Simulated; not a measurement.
# Si2Cu2Pr2, PBE: a self-consistent calculation at fixed positions

Program: an electronic-structure code (development build), plane waves with its own PAW datasets. The cell is strained, with displaced atoms. It was generated, and needn't be a real material.

## Input

Lengths are in Å, energies in eV and positions fractional. Keys for the starting density, mixing and convergence are left out.

```yaml
crystal:
  lattice:
    - [4.276492, -0.073036, 0.010576]
    - [-2.201497, 3.608888, 0.026002]
    - [0.019809, 0.067675, 7.772399]
  atoms:
    - { symbol: Si, position: [0.329866, 0.643497, 0.727727] }
    - { symbol: Si, position: [0.696684, 0.283748, 0.180035] }
    - { symbol: Cu, position: [0.293826, 0.652202, 0.248888] }
    - { symbol: Cu, position: [0.667235, 0.339491, 0.750093] }
    - { symbol: Pr, position: [0.962523, 0.035769, 0.992347] }
    - { symbol: Pr, position: [0.056383, 0.979096, 0.519293] }
kpoints:
  mp_grid: { grid: [5, 5, 3], shift: [0.5, 0.5, 0.5] }
magnetization:
  spin_polarized: false
scf:
  occupations: { method: fermi_dirac }
  lower_state_search: "off"
hamiltonian:
  pseudopotentials: { kind: paw }
  xc: pbe
basis:
  ecutwfc: 420
```

## Result

- Free energy: -28391.8166 eV per cell, -4731.9694 eV per atom (its zero depends on the PAW datasets)
- Energy extrapolated to zero smearing: -28391.3915 eV per cell
- Valence electrons: 72
- k-points at the start of the run: 38
- Spin: not polarised

Electrons near each atom are the smooth valence density's integral over a sphere (radii in Å: Si 1.40, Cu 1.40, Pr 1.40). The spheres may overlap, only waves up to 11 Å⁻¹ are summed, and the values aren't ionic charges.

| Atom | Electrons |
|---|---|
| Si 1 | 3.53 |
| Si 2 | 3.63 |
| Cu 3 | 18.70 |
| Cu 4 | 18.77 |
| Pr 5 | 10.62 |
| Pr 6 | 10.45 |

Long-wave Fourier components of the smooth valence density, as the integral over the cell of the density times exp(-iG·r), in electrons:

| h k l | d, Å | Re | Im |
|---|---|---|---|
| 0 0 1 | 7.771 | 1.21 | 2.18 |
| 0 0 2 | 3.886 | -20.2 | -3.48 |
| 1 -1 0 | 3.725 | -6.79 | -1.02 |
| 1 0 0 | 3.612 | 0.03 | -2.18 |
| 0 1 0 | 3.570 | -5.06 | -1.44 |
| 1 -1 -1 | 3.365 | -24.1 | 1.43 |
| 1 -1 1 | 3.353 | 23.1 | 9.44 |
| 1 0 1 | 3.293 | -24.9 | 1.71 |
| 0 1 1 | 3.266 | 22.6 | -1.85 |
| 1 0 -1 | 3.259 | 25.1 | 6.99 |
| 0 1 -1 | 3.223 | -22.8 | -3.96 |
| 1 -1 -2 | 2.695 | 24.6 | 0.81 |
| 1 -1 2 | 2.683 | 23.3 | 1.20 |
| 1 0 2 | 2.664 | 19.3 | 0.69 |

This state isn't known to be the ground state. Spin polarisation was switched off, and a magnetic state may lie much lower.
